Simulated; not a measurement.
# Ga6Re2Fe, PBE: a self-consistent calculation at fixed positions

Program: an electronic-structure code (development build), plane waves with its own PAW datasets. The cell is a known structure type with other elements put in, at an estimated volume. It was generated, and needn't be a real material.

## Input

Lengths are in Å, energies in eV and positions fractional. Keys for the starting density, mixing and convergence are left out.

```yaml
crystal:
  lattice:
    - [3.524246, 6.104169, 0.0]
    - [-3.524246, 6.104169, 0.0]
    - [0.0, 0.0, 3.657561]
  atoms:
    - { symbol: Ga, position: [0.234, 0.766, 0.0] }
    - { symbol: Ga, position: [0.766, 0.0, 0.0] }
    - { symbol: Ga, position: [0.0, 0.234, 0.0] }
    - { symbol: Re, position: [0.3333, 0.3334, 0.0] }
    - { symbol: Re, position: [0.6667, 0.6666, 0.0] }
    - { symbol: Ga, position: [0.605, 0.395, 0.5] }
    - { symbol: Ga, position: [0.395, 0.0, 0.5] }
    - { symbol: Ga, position: [0.0, 0.605, 0.5] }
    - { symbol: Fe, position: [0.0, 0.0, 0.5] }
kpoints:
  mp_grid: { grid: [3, 3, 5], shift: [0.0, 0.0, 0.5] }
magnetization:
  spin_polarized: false
scf:
  occupations: { method: fermi_dirac }
  lower_state_search: "off"
hamiltonian:
  pseudopotentials: { kind: paw }
  xc: pbe
basis:
  ecutwfc: 420
```

## Result

- Free energy: -48911.7812 eV per cell, -5434.6424 eV per atom (its zero depends on the PAW datasets)
- Energy extrapolated to zero smearing: -48911.6531 eV per cell
- Valence electrons: 124
- k-points at the start of the run: 12
- Spin: not polarised

Electrons near each atom are the smooth valence density's integral over a sphere (radii in Å: Ga 1.40, Re 1.40, Fe 1.40). The spheres may overlap, only waves up to 11 Å⁻¹ are summed, and the values aren't ionic charges.

| Atom | Electrons |
|---|---|
| Ga 1 | 12.16 |
| Ga 2 | 12.16 |
| Ga 3 | 12.16 |
| Re 4 | 13.30 |
| Re 5 | 13.30 |
| Ga 6 | 11.99 |
| Ga 7 | 11.99 |
| Ga 8 | 11.99 |
| Fe 9 | 15.94 |

Long-wave Fourier components of the smooth valence density, as its integral over the cell times exp(-iG·r), in electrons:

| h k l | d, Å | Re | Im |
|---|---|---|---|
| 0 1 0 | 6.104 | 9.06 | 0.00 |
| 1 1 0 | 6.104 | 9.07 | 0.00 |
| 1 0 0 | 6.104 | 9.07 | 0.00 |
| 0 0 1 | 3.658 | 7.03 | 0.00 |
| 1 2 0 | 3.524 | 10.9 | -3.94 |
| 1 -1 0 | 3.524 | 10.9 | -3.94 |
| 2 1 0 | 3.524 | 10.9 | 3.94 |
| 0 1 1 | 3.138 | -3.86 | 0.00 |
| 0 1 -1 | 3.138 | -3.86 | 0.00 |
| 1 0 1 | 3.138 | -3.85 | 0.00 |
| 1 0 -1 | 3.138 | -3.85 | 0.00 |
| 1 1 1 | 3.138 | -3.85 | 0.00 |
| 1 1 -1 | 3.138 | -3.85 | 0.00 |
| 0 2 0 | 3.052 | 8.18 | 0.00 |

This state isn't known to be the ground state.
